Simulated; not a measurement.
# Mn2Yb2Bi4, r2SCAN: a self-consistent calculation at fixed positions

Program: an electronic-structure code (development build), plane waves with its own PAW datasets. The cell is a known structure type with other elements put in, at an estimated volume. It was generated, and needn't be a real material.

## Input

Lengths are in Å, energies in eV and positions fractional. Keys for the starting density, mixing and convergence are left out.

```yaml
crystal:
  lattice:
    - [0.0, 4.49469, 0.0]
    - [4.49469, 0.0, 0.0]
    - [2.247345, 2.247345, -11.349582]
  atoms:
    - { symbol: Mn, position: [0.75, 0.25, 0.5] }
    - { symbol: Mn, position: [0.25, 0.75, 0.5] }
    - { symbol: Yb, position: [0.1143, 0.1143, 0.7714] }
    - { symbol: Yb, position: [0.8857, 0.8857, 0.2286] }
    - { symbol: Bi, position: [0.3265, 0.3265, 0.347] }
    - { symbol: Bi, position: [0.6735, 0.6735, 0.653] }
    - { symbol: Bi, position: [0.5, 0.0, 0.0] }
    - { symbol: Bi, position: [0.0, 0.5, 0.0] }
kpoints:
  mp_grid: { grid: [4, 4, 2], shift: [0.0, 0.0, 0.5] }
magnetization:
  spin_polarized: false
scf:
  occupations: { method: fermi_dirac, width: 0.0112 }
  lower_state_search: "off"
hamiltonian:
  pseudopotentials: { kind: paw }
  xc: r2scan
basis:
  ecutwfc: 500
```

## Result

- Free energy: -85062.1842 eV per cell, -10632.7730 eV per atom (its zero depends on the PAW datasets)
- Energy extrapolated to zero smearing: -85062.1811 eV per cell
- Valence electrons: 138
- k-points at the start of the run: 10
- Spin: not polarised

Electrons near each atom are the smooth valence density's integral over a sphere (radii in Å: Mn 1.40, Yb 1.40, Bi 1.40). The spheres may overlap, only waves up to 11 Å⁻¹ are summed, and the values aren't ionic charges.

| Atom | Electrons |
|---|---|
| Mn 1 | 14.10 |
| Mn 2 | 14.10 |
| Yb 3 | 21.92 |
| Yb 4 | 21.92 |
| Bi 5 | 12.96 |
| Bi 6 | 12.96 |
| Bi 7 | 12.90 |
| Bi 8 | 12.90 |

Long-wave Fourier components of the smooth valence density, as its integral over the cell times exp(-iG·r), in electrons:

| h k l | d, Å | Re | Im |
|---|---|---|---|
| 0 0 1 | 11.350 | -10.7 | 0.00 |
| 0 0 2 | 5.675 | 2.36 | 0.00 |
| 0 1 0 | 4.409 | 19.4 | 0.00 |
| 0 1 1 | 4.409 | 19.4 | 0.00 |
| 1 0 0 | 4.409 | 19.4 | 0.00 |
| 1 0 1 | 4.409 | 19.4 | 0.00 |
| 0 1 2 | 3.864 | -0.70 | 0.00 |
| 0 1 -1 | 3.864 | -0.70 | 0.00 |
| 1 0 2 | 3.864 | -0.70 | 0.00 |
| 1 0 -1 | 3.864 | -0.70 | 0.00 |
| 0 0 3 | 3.783 | 0.40 | 0.00 |
| 0 1 3 | 3.194 | -41.9 | 0.00 |
| 0 1 -2 | 3.194 | -41.9 | 0.00 |
| 1 0 3 | 3.194 | -41.9 | 0.00 |

This state isn't known to be the ground state.
